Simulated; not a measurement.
# Cs2Br6Re, r2SCAN: a self-consistent calculation at fixed positions

Program: an electronic-structure code (development build), plane waves with its own PAW datasets. The cell is a known structure type with other elements put in, then strained and with its atoms displaced. It was generated, and needn't be a real material. It carries a charge of -2 e.

## Input

Lengths are in Å, energies in eV and positions fractional. Keys for the starting density, mixing and convergence are left out.

```yaml
crystal:
  lattice:
    - [0.023415, 5.373664, 5.460988]
    - [5.362773, 0.020149, 5.464253]
    - [5.370638, 5.384794, 0.012285]
  atoms:
    - { symbol: Cs, position: [0.221631, 0.259806, 0.227327] }
    - { symbol: Cs, position: [0.74688, 0.763859, 0.714459] }
    - { symbol: Br, position: [0.79884, 0.230019, 0.207257] }
    - { symbol: Br, position: [0.293518, 0.780582, 0.169473] }
    - { symbol: Br, position: [0.259754, 0.747091, 0.778044] }
    - { symbol: Br, position: [0.765401, 0.245512, 0.741414] }
    - { symbol: Br, position: [0.243406, 0.227794, 0.751426] }
    - { symbol: Br, position: [0.776664, 0.761256, 0.242065] }
    - { symbol: Re, position: [0.985165, 0.973525, 0.007731] }
kpoints:
  mp_grid: { grid: [3, 3, 3], shift: [0.5, 0.5, 0.0] }
magnetization:
  spin_polarized: false
scf:
  occupations: { method: cold, width: 0.1822 }
  lower_state_search: "off"
hamiltonian:
  pseudopotentials: { kind: paw }
  xc: r2scan
total_charge: -2
basis:
  ecutwfc: 500
```

## Result

- Free energy: -39008.4939 eV per cell, -4334.2771 eV per atom (its zero depends on the PAW datasets)
- Energy extrapolated to zero smearing: -39008.4949 eV per cell
- Valence electrons: 77
- k-points at the start of the run: 14
- Spin: not polarised

Electrons near each atom are the smooth valence density's integral over a sphere (radii in Å: Cs 1.40, Br 1.40, Re 1.40). The spheres may overlap, only waves up to 11 Å⁻¹ are summed, and the values aren't ionic charges.

| Atom | Electrons |
|---|---|
| Cs 1 | 6.72 |
| Cs 2 | 6.72 |
| Br 3 | 6.26 |
| Br 4 | 6.21 |
| Br 5 | 6.27 |
| Br 6 | 6.19 |
| Br 7 | 6.18 |
| Br 8 | 6.38 |
| Re 9 | 13.86 |

Long-wave Fourier components of the smooth valence density, as the integral over the cell of the density times exp(-iG·r), in electrons:

| h k l | d, Å | Re | Im |
|---|---|---|---|
| 1 1 1 | 6.249 | 16.1 | 2.35 |
| 0 0 1 | 6.230 | 17.7 | 0.18 |
| 0 1 0 | 6.218 | 15.9 | 2.04 |
| 1 0 0 | 6.213 | 15.4 | 1.09 |
| 1 1 0 | 5.457 | 10.2 | -0.84 |
| 1 0 1 | 5.369 | 11.3 | -5.77 |
| 0 1 1 | 5.355 | 11.1 | 1.61 |
| 2 1 1 | 3.830 | 9.97 | 5.77 |
| 1 2 1 | 3.827 | 10.3 | 4.17 |
| 0 1 -1 | 3.824 | 11.0 | 2.85 |
| 1 0 -1 | 3.816 | 10.0 | -0.27 |
| 1 1 2 | 3.803 | 10.9 | 2.94 |
| 1 -1 0 | 3.780 | 10.8 | 2.88 |
| 2 2 1 | 3.286 | 5.92 | 4.67 |

This state isn't known to be the ground state.
